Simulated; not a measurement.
# Bi6I2C2, r2SCAN: a self-consistent calculation at fixed positions

Program: an electronic-structure code (development build), plane waves with its own PAW datasets. The cell is a slab in vacuum. It was generated, and needn't be a real material.

## Input

Lengths are in Å, energies in eV and positions fractional. Keys for the starting density, mixing and convergence are left out.

```yaml
crystal:
  lattice:
    - [7.070711, 0.0, 0.0]
    - [-0.032494, -6.578028, 0.0]
    - [0.0, 0.0, 14.941926]
  atoms:
    - { symbol: Bi, position: [0.370819, 0.234488, 0.154978] }
    - { symbol: Bi, position: [0.127765, 0.738014, 0.234324] }
    - { symbol: Bi, position: [0.863872, 0.263802, 0.180075] }
    - { symbol: Bi, position: [0.877205, 0.730091, 0.032379] }
    - { symbol: Bi, position: [0.636997, 0.261449, 0.395067] }
    - { symbol: Bi, position: [0.349148, 0.732916, 0.02994] }
    - { symbol: I, position: [0.153253, 0.22674, 0.379063] }
    - { symbol: I, position: [0.605972, 0.704352, 0.252026] }
    - { symbol: C, position: [0.100768, 0.989415, 0.110073] }
    - { symbol: C, position: [0.12237, 0.490012, 0.09034] }
kpoints:
  mp_grid: { grid: [3, 3, 1], shift: [0.0, 0.5, 0.0] }
magnetization:
  spin_polarized: false
scf:
  occupations: { method: fermi_dirac }
  lower_state_search: "off"
hamiltonian:
  pseudopotentials: { kind: paw }
  xc: r2scan
basis:
  ecutwfc: 500
```

## Result

- Free energy: -90014.1461 eV per cell, -9001.4146 eV per atom (its zero depends on the PAW datasets)
- Energy extrapolated to zero smearing: -90013.9739 eV per cell
- Valence electrons: 132
- k-points at the start of the run: 5
- Spin: not polarised

Electrons near each atom are the smooth valence density's integral over a sphere (radii in Å: Bi 1.40, I 1.40, C 1.06). The spheres may overlap, only waves up to 11 Å⁻¹ are summed, and the values aren't ionic charges.

| Atom | Electrons |
|---|---|
| Bi 1 | 12.61 |
| Bi 2 | 12.64 |
| Bi 3 | 12.62 |
| Bi 4 | 12.67 |
| Bi 5 | 12.61 |
| Bi 6 | 12.69 |
| I 7 | 15.02 |
| I 8 | 15.01 |
| C 9 | 3.33 |
| C 10 | 3.35 |

Long-wave Fourier components of the smooth valence density, as its integral over the cell times exp(-iG·r), in electrons:

| h k l | d, Å | Re | Im |
|---|---|---|---|
| 0 0 1 | 14.942 | 26.8 | -86.8 |
| 0 0 2 | 7.471 | -10.8 | -13.6 |
| 1 0 0 | 7.071 | 4.25 | -8.48 |
| 0 1 0 | 6.578 | -6.75 | -0.65 |
| 1 0 1 | 6.391 | 1.99 | -7.80 |
| 1 0 -1 | 6.391 | 10.2 | -4.27 |
| 0 1 1 | 6.020 | -11.6 | 37.6 |
| 0 1 -1 | 6.020 | 4.14 | 28.9 |
| 1 0 2 | 5.135 | -1.73 | -9.46 |
| 1 0 -2 | 5.135 | 6.96 | 1.19 |
| 0 0 3 | 4.981 | 5.51 | -14.9 |
| 0 1 2 | 4.937 | 17.5 | 6.34 |
| 0 1 -2 | 4.937 | -14.2 | 2.76 |
| 1 -1 0 | 4.828 | 3.55 | -4.24 |

This state isn't known to be the ground state.
